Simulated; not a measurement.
# Bi2, r2SCAN: a self-consistent calculation at fixed positions

Program: an electronic-structure code (development build), plane waves with its own PAW datasets. The system is an isolated atom, molecule or cluster in a periodic box.

## Input

Lengths are in Å, energies in eV and positions fractional. Keys for the starting density, mixing and convergence are left out.

```yaml
crystal:
  lattice:
    - [10.056301, 0.0, 0.0]
    - [0.0, 10.940489, 0.0]
    - [0.0, 0.0, 12.668343]
  atoms:
    - { symbol: Bi, position: [0.620493, 0.139606, 0.159755] }
    - { symbol: Bi, position: [0.449231, 0.127766, 0.956083] }
kpoints:
  mp_grid: { grid: [1, 1, 1], shift: [0.0, 0.0, 0.0] }
magnetization:
  spin_polarized: false
scf:
  occupations: { method: fermi_dirac }
  lower_state_search: "off"
hamiltonian:
  pseudopotentials: { kind: paw }
  xc: r2scan
basis:
  ecutwfc: 500
```

## Result

- Free energy: -24818.6382 eV per cell, -12409.3191 eV per atom (its zero depends on the PAW datasets)
- Energy extrapolated to zero smearing: -24818.6335 eV per cell
- Valence electrons: 30
- k-points at the start of the run: 1
- Spin: not polarised

Electrons near each atom are the smooth valence density's integral over a sphere (radii in Å: Bi 1.40). The spheres may overlap, only waves up to 11 Å⁻¹ are summed, and the values aren't ionic charges.

| Atom | Electrons |
|---|---|
| Bi 1 | 12.65 |
| Bi 2 | 12.65 |

Long-wave Fourier components of the smooth valence density, as its integral over the cell times exp(-iG·r), in electrons:

| h k l | d, Å | Re | Im |
|---|---|---|---|
| 0 0 1 | 12.668 | 21.6 | -8.23 |
| 0 1 0 | 10.941 | 18.9 | -21.0 |
| 1 0 0 | 10.056 | -23.5 | 5.23 |
| 0 1 1 | 8.280 | 7.60 | -19.8 |
| 0 1 -1 | 8.280 | 19.9 | -10.2 |
| 1 0 1 | 7.876 | -8.78 | 5.79 |
| 1 0 -1 | 7.876 | -26.4 | -3.85 |
| 1 1 0 | 7.404 | -10.9 | 19.4 |
| 1 -1 0 | 7.404 | -18.9 | -13.5 |
| 1 1 1 | 6.392 | -1.33 | 8.94 |
| 1 1 -1 | 6.392 | -19.4 | 16.2 |
| 1 -1 1 | 6.392 | -10.4 | -2.73 |
| 1 -1 -1 | 6.392 | -13.9 | -20.9 |
| 0 0 2 | 6.334 | 5.58 | -4.97 |

This state isn't known to be the ground state.
